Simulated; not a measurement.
# Zn2CuCr2O8, r2SCAN: a self-consistent calculation at fixed positions

Program: an electronic-structure code (development build), plane waves with its own PAW datasets. The cell is a known structure type with other elements put in, at an estimated volume. It was generated, and needn't be a real material.

## Input

Lengths are in Å, energies in eV and positions fractional. Keys for the starting density, mixing and convergence are left out.

```yaml
crystal:
  lattice:
    - [4.91141415, 0.0, 0.0]
    - [0.45433941, 6.49730933, 0.0]
    - [-1.95705903, -1.70033344, 4.40820196]
  atoms:
    - { symbol: Zn, position: [0.2332, 0.1855, 0.742] }
    - { symbol: Zn, position: [0.7668, 0.8145, 0.258] }
    - { symbol: Cu, position: [0.5, 0.5, 0.5] }
    - { symbol: Cr, position: [0.8607, 0.2785, 0.136] }
    - { symbol: Cr, position: [0.1393, 0.7215, 0.864] }
    - { symbol: O, position: [0.18, 0.342, 0.123] }
    - { symbol: O, position: [0.82, 0.658, 0.877] }
    - { symbol: O, position: [0.892, 0.116, 0.339] }
    - { symbol: O, position: [0.108, 0.884, 0.661] }
    - { symbol: O, position: [0.65, 0.163, 0.755] }
    - { symbol: O, position: [0.35, 0.837, 0.245] }
    - { symbol: O, position: [0.748, 0.527, 0.283] }
    - { symbol: O, position: [0.252, 0.473, 0.717] }
kpoints:
  mp_grid: { grid: [4, 3, 4], shift: [0.5, 0.0, 0.5] }
magnetization:
  spin_polarized: false
scf:
  occupations: { method: fermi_dirac }
  lower_state_search: "off"
hamiltonian:
  pseudopotentials: { kind: paw }
  xc: r2scan
basis:
  ecutwfc: 500
```

## Result

- Free energy: -24595.5908 eV per cell, -1891.9685 eV per atom (its zero depends on the PAW datasets)
- Energy extrapolated to zero smearing: -24595.5043 eV per cell
- Valence electrons: 119
- k-points at the start of the run: 24
- Spin: not polarised

Electrons near each atom are the smooth valence density's integral over a sphere (radii in Å: Zn 1.40, Cu 1.40, Cr 1.40, O 0.95). The spheres may overlap, only waves up to 11 Å⁻¹ are summed, and the values aren't ionic charges.

| Atom | Electrons |
|---|---|
| Zn 1 | 11.99 |
| Zn 2 | 11.99 |
| Cu 3 | 18.97 |
| Cr 4 | 16.21 |
| Cr 5 | 16.21 |
| O 6 | 5.81 |
| O 7 | 5.81 |
| O 8 | 5.81 |
| O 9 | 5.81 |
| O 10 | 5.67 |
| O 11 | 5.67 |
| O 12 | 5.82 |
| O 13 | 5.82 |

Long-wave Fourier components of the smooth valence density, as its integral over the cell times exp(-iG·r), in electrons:

| h k l | d, Å | Re | Im |
|---|---|---|---|
| 0 1 0 | 6.062 | -16.4 | 0.00 |
| 1 0 0 | 4.524 | 6.32 | 0.00 |
| 0 0 1 | 4.408 | -2.76 | 0.00 |
| 0 1 -1 | 4.396 | 7.25 | 0.00 |
| 1 0 -1 | 4.022 | -8.23 | 0.00 |
| 1 1 -1 | 3.841 | 3.28 | 0.00 |
| 1 -1 0 | 3.769 | 14.1 | 0.00 |
| 1 1 0 | 3.497 | 14.9 | 0.00 |
| 0 1 1 | 3.077 | 7.54 | 0.00 |
| 0 2 -1 | 3.065 | -50.9 | 0.00 |
| 0 2 0 | 3.031 | -12.6 | 0.00 |
| 1 -1 -1 | 3.012 | -40.6 | 0.00 |
| 1 2 -1 | 2.793 | 15.4 | 0.00 |
| 1 -1 1 | 2.738 | -6.87 | 0.00 |

This state isn't known to be the ground state.
